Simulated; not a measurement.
# Ni4As4Se4, PBE: a self-consistent calculation at fixed positions

Program: an electronic-structure code (development build), plane waves with its own PAW datasets. The cell is a slab in vacuum. It was generated, and needn't be a real material.

## Input

Lengths are in Å, energies in eV and positions fractional. Keys for the starting density, mixing and convergence are left out.

```yaml
crystal:
  lattice:
    - [5.719772, 0.0, 0.0]
    - [0.009545, -5.821495, 0.0]
    - [0.0, 0.0, 14.764386]
  atoms:
    - { symbol: Ni, position: [0.999986, 0.989172, 0.027398] }
    - { symbol: Ni, position: [0.514956, 0.993817, 0.216151] }
    - { symbol: Ni, position: [0.01341, 0.500074, 0.218293] }
    - { symbol: Ni, position: [0.497023, 0.494569, 0.025783] }
    - { symbol: As, position: [0.63737, 0.62502, 0.265702] }
    - { symbol: As, position: [0.166351, 0.386817, 0.370657] }
    - { symbol: As, position: [0.378497, 0.877943, 0.07089] }
    - { symbol: As, position: [0.890531, 0.119364, 0.173435] }
    - { symbol: Se, position: [0.381949, 0.363415, 0.166851] }
    - { symbol: Se, position: [0.876114, 0.621108, 0.071059] }
    - { symbol: Se, position: [0.657444, 0.10701, 0.370599] }
    - { symbol: Se, position: [0.1415, 0.8716, 0.267571] }
kpoints:
  mp_grid: { grid: [3, 3, 1], shift: [0.0, 0.5, 0.0] }
magnetization:
  spin_polarized: false
scf:
  occupations: { method: fermi_dirac }
  lower_state_search: "off"
hamiltonian:
  pseudopotentials: { kind: paw }
  xc: pbe
basis:
  ecutwfc: 420
```

## Result

- Free energy: -64656.6506 eV per cell, -5388.0542 eV per atom (its zero depends on the PAW datasets)
- Energy extrapolated to zero smearing: -64656.5267 eV per cell
- Valence electrons: 196
- k-points at the start of the run: 5
- Spin: not polarised

Electrons near each atom are the smooth valence density's integral over a sphere (radii in Å: Ni 1.38, As 1.40, Se 1.40). The spheres may overlap, only waves up to 11 Å⁻¹ are summed, and the values aren't ionic charges.

| Atom | Electrons |
|---|---|
| Ni 1 | 17.47 |
| Ni 2 | 18.00 |
| Ni 3 | 17.94 |
| Ni 4 | 17.43 |
| As 5 | 13.90 |
| As 6 | 13.53 |
| As 7 | 13.94 |
| As 8 | 14.10 |
| Se 9 | 15.14 |
| Se 10 | 15.02 |
| Se 11 | 14.71 |
| Se 12 | 15.03 |

Long-wave Fourier components of the smooth valence density, as its integral over the cell times exp(-iG·r), in electrons:

| h k l | d, Å | Re | Im |
|---|---|---|---|
| 0 0 1 | 14.764 | 60.1 | -133 |
| 0 0 2 | 7.382 | -25.9 | -36.8 |
| 0 1 0 | 5.822 | 1.24 | 2.63 |
| 1 0 0 | 5.720 | -0.53 | -0.97 |
| 0 1 1 | 5.416 | -3.26 | 16.4 |
| 0 1 -1 | 5.416 | -0.13 | 19.6 |
| 1 0 1 | 5.333 | -0.45 | -0.46 |
| 1 0 -1 | 5.333 | 1.48 | -0.60 |
| 0 0 3 | 4.921 | 17.5 | -5.41 |
| 0 1 2 | 4.571 | 9.46 | 5.47 |
| 0 1 -2 | 4.571 | -12.8 | 2.57 |
| 1 0 2 | 4.521 | -1.50 | 0.33 |
| 1 0 -2 | 4.521 | 0.03 | 1.57 |
| 1 1 0 | 4.083 | -0.16 | 7.59 |

This state isn't known to be the ground state.
